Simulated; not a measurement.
# NiO2H2, HSE06: a self-consistent calculation at fixed positions

Program: an electronic-structure code (development build), plane waves with its own PAW datasets. The cell is strained, with displaced atoms. It was generated, and needn't be a real material.

## Input

Lengths are in Å, energies in eV and positions fractional. Keys for the starting density, mixing and convergence are left out.

```yaml
crystal:
  lattice:
    - [3.131927, -0.014125, 0.002355]
    - [-1.578196, 2.749304, 0.014565]
    - [0.003468, 0.026776, 4.596946]
  atoms:
    - { symbol: Ni, position: [0.004284, 0.020304, 0.003575], spin: 2.0 }
    - { symbol: O, position: [0.352891, 0.687877, 0.209755] }
    - { symbol: O, position: [0.664978, 0.337896, 0.790873] }
    - { symbol: H, position: [0.302297, 0.636712, 0.463591] }
    - { symbol: H, position: [0.656705, 0.324899, 0.543103] }
kpoints:
  mp_grid: { grid: [4, 4, 2], shift: [0, 0, 0] }
magnetization:
  spin_polarized: true
scf:
  occupations: { method: fermi_dirac, width: 0.0231 }
hamiltonian:
  pseudopotentials: { kind: paw }
  xc: hse06
basis:
  ecutwfc: 420
```

## Result

The hybrid ran on the mesh above. Its free energy and density were then corrected to a 7×7×4 mesh, by adding the change that a PBE run showed between the two meshes.

- Free energy: -7003.6482 eV per cell, -1400.7296 eV per atom (its zero depends on the PAW datasets)
- Valence electrons: 32
- k-points at the start of the run: 20
- Spin: collinear
- Total spin moment of the cell: about 2.0 μB

Electrons near each atom are the smooth valence density's integral over a sphere (radii in Å: Ni 1.38, O 0.95, H 0.66). The spheres may overlap, only waves up to 11 Å⁻¹ are summed, and the values aren't ionic charges. The spin moments are the program's own, from other spheres that don't overlap.

| Atom | Electrons | Spin moment, μB |
|---|---|---|
| Ni 1 | 17.71 | 1.71 |
| O 2 | 5.75 | 0.08 |
| O 3 | 5.77 | 0.07 |
| H 4 | 0.67 | 0.00 |
| H 5 | 0.71 | 0.00 |

Long-wave Fourier components of the smooth valence density, as its integral over the cell times exp(-iG·r), in electrons:

| h k l | d, Å | Re | Im |
|---|---|---|---|
| 0 0 1 | 4.597 | 16.9 | -0.32 |
| 0 1 0 | 2.742 | 8.48 | -1.39 |
| 1 -1 0 | 2.730 | 8.27 | 1.18 |
| 1 0 0 | 2.709 | 7.79 | -0.13 |
| 0 1 1 | 2.367 | 17.8 | -2.18 |
| 1 -1 -1 | 2.352 | 4.80 | 1.28 |
| 0 1 -1 | 2.343 | 4.82 | -0.65 |
| 1 -1 1 | 2.343 | 17.6 | 1.03 |
| 1 0 1 | 2.341 | 5.02 | -0.18 |
| 1 0 -1 | 2.327 | 17.1 | -0.25 |
| 0 0 2 | 2.298 | 5.84 | -0.52 |
| 0 1 2 | 1.772 | 12.9 | -2.00 |
| 1 -1 -2 | 1.762 | 9.35 | 1.37 |
| 1 0 2 | 1.759 | 9.85 | -0.70 |

This state isn't known to be the ground state.
